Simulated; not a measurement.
# Mg2Na2O6B2, PBE: a self-consistent calculation at fixed positions

Program: an electronic-structure code (development build), plane waves with its own PAW datasets. The cell is disordered. It was generated, and needn't be a real material.

## Input

Lengths are in Å, energies in eV and positions fractional. Keys for the starting density, mixing and convergence are left out.

```yaml
crystal:
  lattice:
    - [5.059534, 0.401854, 0.173639]
    - [0.29619, 5.080379, 0.703157]
    - [-0.299914, -0.072685, 4.912659]
  atoms:
    - { symbol: Mg, position: [0.108428, 0.414934, 0.256938] }
    - { symbol: Mg, position: [0.922434, 0.17137, 0.882407] }
    - { symbol: Na, position: [0.148946, 0.652229, 0.729617] }
    - { symbol: Na, position: [0.43008, 0.115645, 0.673363] }
    - { symbol: O, position: [0.718882, 0.557612, 0.529172] }
    - { symbol: O, position: [0.40133, 0.10269, 0.144636] }
    - { symbol: O, position: [0.775815, 0.873586, 0.473774] }
    - { symbol: O, position: [0.014859, 0.066977, 0.489551] }
    - { symbol: O, position: [0.385852, 0.812525, 0.336848] }
    - { symbol: O, position: [0.595872, 0.582093, 0.204261] }
    - { symbol: B, position: [0.038115, 0.8536, 0.235815] }
    - { symbol: B, position: [0.702328, 0.197038, 0.278448] }
kpoints:
  mp_grid: { grid: [4, 4, 4], shift: [0.5, 0.5, 0.0] }
magnetization:
  spin_polarized: false
scf:
  occupations: { method: fermi_dirac }
  lower_state_search: "off"
hamiltonian:
  pseudopotentials: { kind: paw }
  xc: pbe
basis:
  ecutwfc: 420
```

## Result

- Free energy: -10516.5701 eV per cell, -876.3808 eV per atom (its zero depends on the PAW datasets)
- Energy extrapolated to zero smearing: -10516.4930 eV per cell
- Valence electrons: 80
- k-points at the start of the run: 32
- Spin: not polarised

Electrons near each atom are the smooth valence density's integral over a sphere (radii in Å: Mg 1.40, Na 1.40, O 0.95, B 1.15). The spheres may overlap, only waves up to 11 Å⁻¹ are summed, and the values aren't ionic charges.

| Atom | Electrons |
|---|---|
| Mg 1 | 9.33 |
| Mg 2 | 9.28 |
| Na 3 | 8.56 |
| Na 4 | 8.57 |
| O 5 | 5.51 |
| O 6 | 5.58 |
| O 7 | 5.64 |
| O 8 | 5.76 |
| O 9 | 5.56 |
| O 10 | 5.44 |
| B 11 | 2.86 |
| B 12 | 2.71 |

Long-wave Fourier components of the smooth valence density, as its integral over the cell times exp(-iG·r), in electrons:

| h k l | d, Å | Re | Im |
|---|---|---|---|
| 0 1 0 | 5.048 | 5.34 | -3.04 |
| 1 0 0 | 5.023 | 5.70 | -2.96 |
| 0 0 1 | 4.883 | -12.5 | -6.59 |
| 1 1 0 | 3.850 | -3.74 | -4.45 |
| 0 1 1 | 3.749 | 0.66 | -3.69 |
| 1 0 -1 | 3.583 | 1.32 | -8.52 |
| 1 0 1 | 3.425 | 0.97 | 1.85 |
| 1 -1 0 | 3.328 | -3.35 | 3.78 |
| 0 1 -1 | 3.311 | -4.41 | -14.9 |
| 1 1 1 | 3.115 | -4.70 | 5.42 |
| 1 1 -1 | 2.939 | 12.3 | -6.39 |
| 1 -1 -1 | 2.905 | -10.2 | 9.36 |
| 1 -1 1 | 2.617 | 1.09 | -1.86 |
| 0 2 0 | 2.524 | 2.86 | -17.2 |

This state isn't known to be the ground state.
